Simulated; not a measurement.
# AgH11PdZr2, r2SCAN: a self-consistent calculation at fixed positions

Program: an electronic-structure code (development build), plane waves with its own PAW datasets. The cell is a known structure type with other elements put in, at an estimated volume. It was generated, and needn't be a real material.

## Input

Lengths are in Å, energies in eV and positions fractional. Keys for the starting density, mixing and convergence are left out.

```yaml
crystal:
  lattice:
    - [4.217249, 3.152902, 0.0]
    - [4.217249, -3.152902, 0.0]
    - [3.054721, 0.0, -6.338755]
  atoms:
    - { symbol: Ag, position: [0.0, 0.0, 0.0] }
    - { symbol: H, position: [0.233, 0.8, 0.6902] }
    - { symbol: H, position: [0.2, 0.767, 0.3098] }
    - { symbol: H, position: [0.767, 0.2, 0.3098] }
    - { symbol: H, position: [0.8, 0.233, 0.6902] }
    - { symbol: Pd, position: [0.0, 0.0, 0.5] }
    - { symbol: H, position: [0.2777, 0.2777, 0.8882] }
    - { symbol: H, position: [0.7223, 0.7223, 0.1118] }
    - { symbol: H, position: [0.3369, 0.6631, 0.0] }
    - { symbol: H, position: [0.6631, 0.3369, 0.0] }
    - { symbol: Zr, position: [0.5068, 0.5068, 0.7637] }
    - { symbol: Zr, position: [0.4932, 0.4932, 0.2363] }
    - { symbol: H, position: [0.2556, 0.2556, 0.3457] }
    - { symbol: H, position: [0.7444, 0.7444, 0.6543] }
    - { symbol: H, position: [0.5, 0.5, 0.5] }
kpoints:
  mp_grid: { grid: [4, 4, 3], shift: [0.5, 0.5, 0.5] }
magnetization:
  spin_polarized: false
scf:
  occupations: { method: fermi_dirac, width: 0.0105 }
  lower_state_search: "off"
hamiltonian:
  pseudopotentials: { kind: paw }
  xc: r2scan
basis:
  ecutwfc: 500
```

## Result

- Free energy: -23151.2397 eV per cell, -1543.4160 eV per atom (its zero depends on the PAW datasets)
- Energy extrapolated to zero smearing: -23151.2391 eV per cell
- Valence electrons: 72
- k-points at the start of the run: 16
- Spin: not polarised

Electrons near each atom are the smooth valence density's integral over a sphere (radii in Å: Ag 1.40, H 0.66, Pd 1.40, Zr 1.40). The spheres may overlap, only waves up to 11 Å⁻¹ are summed, and the values aren't ionic charges.

| Atom | Electrons |
|---|---|
| Ag 1 | 17.85 |
| H 2 | 0.68 |
| H 3 | 0.68 |
| H 4 | 0.68 |
| H 5 | 0.68 |
| Pd 6 | 17.05 |
| H 7 | 0.73 |
| H 8 | 0.73 |
| H 9 | 0.74 |
| H 10 | 0.74 |
| Zr 11 | 10.21 |
| Zr 12 | 10.21 |
| H 13 | 0.71 |
| H 14 | 0.71 |
| H 15 | 0.76 |

Long-wave Fourier components of the smooth valence density, as its integral over the cell times exp(-iG·r), in electrons:

| h k l | d, Å | Re | Im |
|---|---|---|---|
| 0 0 1 | 6.339 | 2.63 | 0.00 |
| 0 1 0 | 4.852 | 12.2 | 0.00 |
| 1 0 0 | 4.852 | 12.2 | 0.00 |
| 0 1 1 | 4.502 | -1.89 | 0.00 |
| 1 0 1 | 4.502 | -1.89 | 0.00 |
| 1 1 1 | 4.148 | 3.31 | 0.00 |
| 1 1 0 | 3.799 | 45.1 | 0.00 |
| 0 1 -1 | 3.422 | 0.20 | 0.00 |
| 1 0 -1 | 3.422 | 0.20 | 0.00 |
| 1 1 2 | 3.215 | 12.7 | 0.00 |
| 0 0 2 | 3.169 | 12.9 | 0.00 |
| 1 -1 0 | 3.153 | 37.8 | 0.00 |
| 0 1 2 | 3.072 | 37.1 | 0.00 |
| 1 0 2 | 3.072 | 37.1 | 0.00 |

This state isn't known to be the ground state.
